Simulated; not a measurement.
# Ga2Sn4Ge2, HSE06: a self-consistent calculation at fixed positions

Program: an electronic-structure code (development build), plane waves with its own PAW datasets. The cell is a known structure type with other elements put in, at an estimated volume. It was generated, and needn't be a real material.

## Input

Lengths are in Å, energies in eV and positions fractional. Keys for the starting density, mixing and convergence are left out.

```yaml
crystal:
  lattice:
    - [0.0, 0.0, 6.345417]
    - [3.895522, -3.895522, 3.172708]
    - [3.895522, 3.895522, -3.172708]
  atoms:
    - { symbol: Ga, position: [0.75, 0.5, 0.5] }
    - { symbol: Ga, position: [0.25, 0.5, 0.5] }
    - { symbol: Sn, position: [0.67, 0.5, 0.84] }
    - { symbol: Sn, position: [0.17, 0.16, 0.5] }
    - { symbol: Sn, position: [0.33, 0.5, 0.16] }
    - { symbol: Sn, position: [0.83, 0.84, 0.5] }
    - { symbol: Ge, position: [0.25, 0.0, 0.0] }
    - { symbol: Ge, position: [0.75, 0.0, 0.0] }
kpoints:
  mp_grid: { grid: [2, 2, 2], shift: [0, 0, 0] }
magnetization:
  spin_polarized: false
scf:
  occupations: { method: methfessel_paxton, width: 0.0324 }
hamiltonian:
  pseudopotentials: { kind: paw }
  xc: hse06
basis:
  ecutwfc: 420
```

## Result

The hybrid ran on the mesh above. Its free energy and density were then corrected to a 4×3×3 mesh, by adding the change that a PBE run showed between the two meshes.

- Free energy: -40266.3930 eV per cell, -5033.2991 eV per atom (its zero depends on the PAW datasets)
- Valence electrons: 110
- k-points at the start of the run: 4
- Spin: not polarised

Electrons near each atom are the smooth valence density's integral over a sphere (radii in Å: Ga 1.40, Sn 1.40, Ge 1.40). The spheres may overlap, only waves up to 11 Å⁻¹ are summed, and the values aren't ionic charges.

| Atom | Electrons |
|---|---|
| Ga 1 | 12.48 |
| Ga 2 | 12.48 |
| Sn 3 | 12.27 |
| Sn 4 | 12.27 |
| Sn 5 | 12.27 |
| Sn 6 | 12.27 |
| Ge 7 | 12.47 |
| Ge 8 | 12.47 |

Long-wave Fourier components of the smooth valence density, as its integral over the cell times exp(-iG·r), in electrons:

| h k l | d, Å | Re | Im |
|---|---|---|---|
| 0 1 0 | 5.509 | -9.19 | 0.00 |
| 0 0 1 | 5.509 | -9.19 | 0.00 |
| 0 1 1 | 3.896 | 21.3 | 0.00 |
| 0 1 -1 | 3.896 | 21.3 | 0.00 |
| 2 1 -1 | 3.173 | -4.48 | 0.00 |
| 1 0 1 | 3.054 | -24.4 | 0.00 |
| 1 0 -2 | 3.054 | 24.4 | 0.00 |
| 1 2 0 | 3.054 | -24.4 | 0.00 |
| 1 -1 0 | 3.054 | 24.4 | 0.00 |
| 1 -1 -1 | 3.054 | -24.4 | 0.00 |
| 1 1 1 | 3.054 | 24.4 | 0.00 |
| 1 1 -2 | 3.054 | -24.4 | 0.00 |
| 1 2 -1 | 3.054 | 24.4 | 0.00 |
| 0 2 0 | 2.755 | 44.1 | 0.00 |

This state isn't known to be the ground state.
